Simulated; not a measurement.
# PClBa2, r2SCAN with spin-orbit coupling: a self-consistent calculation at fixed positions

Program: an electronic-structure code (development build), plane waves with its own PAW datasets. The cell matches entry 1541841 of the Crystallography Open Database, at 1.043 times its volume per atom.

## Input

Lengths are in Å, energies in eV and positions fractional. Keys for the starting density, mixing and convergence are left out.

```yaml
crystal:
  lattice:
    - [2.348316, 4.067398, 0.0]
    - [-2.348316, 4.067398, 0.0]
    - [-2.348316, 1.355796, 7.677283]
  atoms:
    - { symbol: P, position: [0.5, 0.0, 0.5] }
    - { symbol: Cl, position: [0.0, 0.0, 0.0] }
    - { symbol: Ba, position: [0.245, 0.51, 0.735] }
    - { symbol: Ba, position: [0.755, 0.49, 0.265] }
kpoints:
  mp_grid: { grid: [5, 5, 3], shift: [0.0, 0.0, 0.5] }
magnetization:
  noncollinear: true
  spin_orbit: true
scf:
  occupations: { method: gaussian, width: 0.2788 }
hamiltonian:
  pseudopotentials: { kind: paw_fr }
  xc: r2scan
basis:
  ecutwfc: 500
```

## Result

- Free energy: -13751.9464 eV per cell, -3437.9866 eV per atom (its zero depends on the PAW datasets)
- Energy extrapolated to zero smearing: -13751.9463 eV per cell
- Valence electrons: 32
- k-points at the start of the run: 24
- Spin: spinor wavefunctions, with every site's spin moment under 0.01 μB

Electrons near each atom are the smooth valence density's integral over a sphere (radii in Å: P 1.39, Cl 1.28, Ba 1.40). The spheres may overlap, only waves up to 11 Å⁻¹ are summed, and the values aren't ionic charges.

| Atom | Electrons |
|---|---|
| P 1 | 4.39 |
| Cl 2 | 6.23 |
| Ba 3 | 7.34 |
| Ba 4 | 7.34 |

Long-wave Fourier components of the smooth valence density, as its integral over the cell times exp(-iG·r), in electrons:

| h k l | d, Å | Re | Im |
|---|---|---|---|
| 0 0 1 | 7.677 | 0.09 | 0.00 |
| 0 1 1 | 4.005 | 2.10 | 0.00 |
| 1 0 0 | 4.005 | 2.10 | 0.00 |
| 1 1 0 | 4.005 | 2.10 | 0.00 |
| 0 0 2 | 3.839 | -2.16 | 0.00 |
| 0 1 0 | 3.835 | -2.23 | 0.00 |
| 1 0 -1 | 3.835 | -2.23 | 0.00 |
| 1 1 1 | 3.835 | -2.23 | 0.00 |
| 1 0 1 | 3.322 | 14.4 | 0.00 |
| 1 1 -1 | 3.322 | 14.4 | 0.00 |
| 0 1 2 | 3.322 | 14.4 | 0.00 |
| 0 1 -1 | 3.049 | 2.82 | 0.00 |
| 1 1 2 | 3.049 | 2.82 | 0.00 |
| 1 0 -2 | 3.049 | 2.82 | 0.00 |

This state isn't known to be the ground state.
